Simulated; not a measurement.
# Bi2IKO4, r2SCAN: a self-consistent calculation at fixed positions

Program: an electronic-structure code (development build), plane waves with its own PAW datasets. The cell is a known structure type with other elements put in, at an estimated volume. It was generated, and needn't be a real material.

## Input

Lengths are in Å, energies in eV and positions fractional. Keys for the starting density, mixing and convergence are left out.

```yaml
crystal:
  lattice:
    - [3.971708, 0.0, 0.0]
    - [0.0, 3.971708, 0.0]
    - [0.0, 0.0, 9.723103]
  atoms:
    - { symbol: Bi, position: [0.5, 0.5, 0.7409] }
    - { symbol: Bi, position: [0.5, 0.5, 0.2591] }
    - { symbol: I, position: [0.0, 0.0, 0.5] }
    - { symbol: K, position: [0.0, 0.0, 0.0] }
    - { symbol: O, position: [0.5, 0.0, 0.857] }
    - { symbol: O, position: [0.0, 0.5, 0.857] }
    - { symbol: O, position: [0.5, 0.0, 0.143] }
    - { symbol: O, position: [0.0, 0.5, 0.143] }
kpoints:
  mp_grid: { grid: [5, 5, 2], shift: [0.0, 0.0, 0.5] }
magnetization:
  spin_polarized: false
scf:
  occupations: { method: fermi_dirac }
  lower_state_search: "off"
hamiltonian:
  pseudopotentials: { kind: paw }
  xc: r2scan
basis:
  ecutwfc: 500
```

## Result

- Free energy: -36162.0681 eV per cell, -4520.2585 eV per atom (its zero depends on the PAW datasets)
- Energy extrapolated to zero smearing: -36161.9416 eV per cell
- Valence electrons: 80
- k-points at the start of the run: 6
- Spin: not polarised

Electrons near each atom are the smooth valence density's integral over a sphere (radii in Å: Bi 1.40, I 1.40, K 1.40, O 0.95). The spheres may overlap, only waves up to 11 Å⁻¹ are summed, and the values aren't ionic charges.

| Atom | Electrons |
|---|---|
| Bi 1 | 12.61 |
| Bi 2 | 12.61 |
| I 3 | 15.10 |
| K 4 | 8.16 |
| O 5 | 5.54 |
| O 6 | 5.54 |
| O 7 | 5.54 |
| O 8 | 5.54 |

Long-wave Fourier components of the smooth valence density, as its integral over the cell times exp(-iG·r), in electrons:

| h k l | d, Å | Re | Im |
|---|---|---|---|
| 0 0 1 | 9.723 | 5.49 | 0.00 |
| 0 0 2 | 4.862 | -6.38 | 0.00 |
| 0 1 0 | 3.972 | -0.97 | 0.00 |
| 1 0 0 | 3.972 | -0.97 | 0.00 |
| 0 1 1 | 3.677 | -4.56 | 0.00 |
| 0 1 -1 | 3.677 | -4.56 | 0.00 |
| 1 0 1 | 3.677 | -4.56 | 0.00 |
| 1 0 -1 | 3.677 | -4.56 | 0.00 |
| 0 0 3 | 3.241 | -19.2 | 0.00 |
| 0 1 2 | 3.076 | 31.5 | 0.00 |
| 0 1 -2 | 3.076 | 31.5 | 0.00 |
| 1 0 2 | 3.076 | 31.5 | 0.00 |
| 1 0 -2 | 3.076 | 31.5 | 0.00 |
| 1 1 0 | 2.808 | 11.8 | 0.00 |

This state isn't known to be the ground state.
